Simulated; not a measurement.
# C2H4Cl2, r2SCAN: a self-consistent calculation at fixed positions

Program: an electronic-structure code (development build), plane waves with its own PAW datasets. The system is an isolated atom, molecule or cluster in a periodic box.

## Input

Lengths are in Å, energies in eV and positions fractional. Keys for the starting density, mixing and convergence are left out.

```yaml
crystal:
  lattice:
    - [12.637675, 0.0, 0.0]
    - [0.0, 12.95612, 0.0]
    - [0.0, 0.0, 11.825142]
  atoms:
    - { symbol: C, position: [0.45226798, 0.555984097, 0.529906774] }
    - { symbol: C, position: [0.533823281, 0.47727301, 0.483855403] }
    - { symbol: H, position: [0.399141067, 0.516908265, 0.589251983] }
    - { symbol: H, position: [0.383727428, 0.585011017, 0.480062566] }
    - { symbol: H, position: [0.484800897, 0.625704087, 0.554163468] }
    - { symbol: H, position: [0.575229295, 0.514836591, 0.410094256] }
    - { symbol: Cl, position: [0.457000328, 0.374295913, 0.424922238] }
    - { symbol: Cl, position: [0.616272572, 0.433036882, 0.589905744] }
kpoints:
  mp_grid: { grid: [1, 1, 1], shift: [0.0, 0.0, 0.0] }
magnetization:
  spin_polarized: false
scf:
  occupations: { method: fixed }
  lower_state_search: "off"
hamiltonian:
  pseudopotentials: { kind: paw }
  xc: r2scan
basis:
  ecutwfc: 500
```

## Result

- Free energy: -2735.5134 eV per cell, -341.9392 eV per atom (its zero depends on the PAW datasets)
- Valence electrons: 26
- k-points at the start of the run: 1
- Spin: not polarised

Electrons near each atom are the smooth valence density's integral over a sphere (radii in Å: C 1.06, H 0.66, Cl 1.28). The spheres may overlap, only waves up to 11 Å⁻¹ are summed, and the values aren't ionic charges.

| Atom | Electrons |
|---|---|
| C 1 | 4.66 |
| C 2 | 4.36 |
| H 3 | 0.87 |
| H 4 | 0.85 |
| H 5 | 0.95 |
| H 6 | 0.84 |
| Cl 7 | 6.35 |
| Cl 8 | 6.40 |

Long-wave Fourier components of the smooth valence density, as its integral over the cell times exp(-iG·r), in electrons:

| h k l | d, Å | Re | Im |
|---|---|---|---|
| 0 1 0 | 12.956 | -21.8 | -5.52 |
| 1 0 0 | 12.638 | -22.3 | 1.49 |
| 0 0 1 | 11.825 | -22.7 | 1.09 |
| 1 1 0 | 9.047 | 20.1 | 2.89 |
| 1 -1 0 | 9.047 | 17.2 | -6.32 |
| 0 1 1 | 8.734 | 17.9 | 2.89 |
| 0 1 -1 | 8.734 | 20.3 | 5.91 |
| 1 0 1 | 8.635 | 17.2 | -1.24 |
| 1 0 -1 | 8.635 | 22.0 | -0.73 |
| 1 1 1 | 7.185 | -14.4 | -0.23 |
| 1 1 -1 | 7.185 | -20.9 | -4.69 |
| 1 -1 1 | 7.185 | -14.7 | 4.11 |
| 1 -1 -1 | 7.185 | -15.7 | 5.66 |
| 0 2 0 | 6.478 | 12.2 | 7.23 |

This state isn't known to be the ground state.
